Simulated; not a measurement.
# Sr2B4Ir4, a composed functional: a self-consistent calculation at fixed positions

Program: an electronic-structure code (development build), plane waves with its own PAW datasets. The cell is strained, with displaced atoms. It was generated, and needn't be a real material.

## Input

Lengths are in Å, energies in eV and positions fractional. Keys for the starting density, mixing and convergence are left out.

```yaml
crystal:
  lattice:
    - [0.09644, 4.663875, 3.016758]
    - [0.030898, -4.840649, 3.29258]
    - [5.228346, 0.125754, -3.041392]
  atoms:
    - { symbol: Sr, position: [0.021084, 0.031047, 0.009664] }
    - { symbol: Sr, position: [0.754201, 0.241808, 0.491913] }
    - { symbol: B, position: [0.347052, 0.666182, 0.999885] }
    - { symbol: B, position: [0.706803, 0.3295, 0.015747] }
    - { symbol: B, position: [0.490147, 0.627995, 0.549797] }
    - { symbol: B, position: [0.071372, 0.94951, 0.537319] }
    - { symbol: Ir, position: [0.370502, 0.330401, 0.73722] }
    - { symbol: Ir, position: [0.650535, 0.661245, 0.307906] }
    - { symbol: Ir, position: [0.43109, 0.903151, 0.76946] }
    - { symbol: Ir, position: [0.133618, 0.667623, 0.28186] }
kpoints:
  mp_grid: { grid: [4, 4, 4], shift: [0.0, 0.5, 0.5] }
magnetization:
  spin_polarized: false
scf:
  occupations: { method: fermi_dirac, width: 0.031 }
  lower_state_search: "off"
hamiltonian:
  pseudopotentials: { kind: paw }
  xc: { exchange: { rpw86: 0.7, slater: 0.3 }, correlation: pbesol }
basis:
  ecutwfc: 420
```

## Result

- Free energy: -55278.3459 eV per cell, -5527.8346 eV per atom (its zero depends on the PAW datasets)
- Energy extrapolated to zero smearing: -55278.3407 eV per cell
- Valence electrons: 100
- k-points at the start of the run: 32
- Spin: not polarised

Electrons near each atom are the smooth valence density's integral over a sphere (radii in Å: Sr 1.40, B 1.15, Ir 1.40). The spheres may overlap, only waves up to 11 Å⁻¹ are summed, and the values aren't ionic charges.

| Atom | Electrons |
|---|---|
| Sr 1 | 8.13 |
| Sr 2 | 8.15 |
| B 3 | 2.80 |
| B 4 | 2.91 |
| B 5 | 3.40 |
| B 6 | 3.41 |
| Ir 7 | 16.30 |
| Ir 8 | 16.42 |
| Ir 9 | 16.40 |
| Ir 10 | 16.22 |

Long-wave Fourier components of the smooth valence density, as its integral over the cell times exp(-iG·r), in electrons:

| h k l | d, Å | Re | Im |
|---|---|---|---|
| 0 0 1 | 5.288 | -7.12 | 1.24 |
| 0 1 0 | 4.858 | -3.66 | 13.2 |
| 0 1 -1 | 4.752 | -15.7 | -18.7 |
| 1 -1 0 | 4.746 | 0.56 | -1.36 |
| 1 0 0 | 4.683 | -15.3 | -9.29 |
| 1 0 -1 | 4.529 | -11.1 | 14.9 |
| 1 -1 1 | 3.560 | 1.49 | 1.81 |
| 1 -1 -1 | 3.505 | 3.53 | -0.01 |
| 1 1 -1 | 3.149 | 0.54 | 6.54 |
| 0 1 1 | 2.988 | 25.4 | 11.8 |
| 1 0 1 | 2.962 | 15.5 | -22.6 |
| 0 1 -2 | 2.915 | 19.4 | -12.0 |
| 1 0 -2 | 2.846 | 19.4 | 17.2 |
| 1 -2 0 | 2.796 | -3.75 | 10.3 |

This state isn't known to be the ground state.
